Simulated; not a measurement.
# S2HoCs, r2SCAN: a self-consistent calculation at fixed positions

Program: an electronic-structure code (development build), plane waves with its own PAW datasets. The cell is a known structure type with other elements put in, at an estimated volume. It was generated, and needn't be a real material.

## Input

Lengths are in Å, energies in eV and positions fractional. Keys for the starting density, mixing and convergence are left out.

```yaml
crystal:
  lattice:
    - [2.062609, 3.572542, 0.0]
    - [-2.062609, 3.572542, 0.0]
    - [-2.062609, 1.190844, 7.767853]
  atoms:
    - { symbol: S, position: [0.23239, 0.53522, 0.69717] }
    - { symbol: S, position: [0.76761, 0.46478, 0.30283] }
    - { symbol: Ho, position: [0.5, 0.0, 0.5] }
    - { symbol: Cs, position: [0.0, 0.0, 0.0] }
kpoints:
  mp_grid: { grid: [5, 5, 3], shift: [0.0, 0.5, 0.0] }
magnetization:
  spin_polarized: false
scf:
  occupations: { method: fermi_dirac, width: 0.0561 }
  lower_state_search: standard
hamiltonian:
  pseudopotentials: { kind: paw }
  xc: r2scan
basis:
  ecutwfc: 500
```

## Result

- Free energy: -18833.0839 eV per cell, -4708.2710 eV per atom (its zero depends on the PAW datasets)
- Energy extrapolated to zero smearing: -18832.9946 eV per cell
- Valence electrons: 42
- k-points at the start of the run: 24
- Spin: not polarised

Electrons near each atom are the smooth valence density's integral over a sphere (radii in Å: S 1.32, Ho 1.40, Cs 1.40). The spheres may overlap, only waves up to 11 Å⁻¹ are summed, and the values aren't ionic charges.

| Atom | Electrons |
|---|---|
| S 1 | 5.35 |
| S 2 | 5.35 |
| Ho 3 | 18.73 |
| Cs 4 | 6.72 |

Long-wave Fourier components of the smooth valence density, as the integral over the cell of the density times exp(-iG·r), in electrons:

| h k l | d, Å | Re | Im |
|---|---|---|---|
| 0 0 1 | 7.768 | -15.4 | 0.00 |
| 0 0 2 | 3.884 | 14.0 | 0.00 |
| 1 0 0 | 3.531 | -10.1 | 0.00 |
| 0 1 1 | 3.531 | -10.1 | 0.00 |
| 1 1 0 | 3.531 | -10.1 | 0.00 |
| 0 1 0 | 3.416 | 12.0 | 0.00 |
| 1 0 -1 | 3.416 | 11.9 | 0.00 |
| 1 1 1 | 3.416 | 11.9 | 0.00 |
| 0 1 2 | 3.046 | 21.7 | 0.00 |
| 1 0 1 | 3.046 | 21.7 | 0.00 |
| 1 1 -1 | 3.046 | 21.7 | 0.00 |
| 1 0 -2 | 2.835 | -7.80 | 0.00 |
| 0 1 -1 | 2.835 | -7.80 | 0.00 |
| 1 1 2 | 2.835 | -7.80 | 0.00 |

This state isn't known to be the ground state. Spin polarisation was switched off, and a magnetic state may lie much lower.
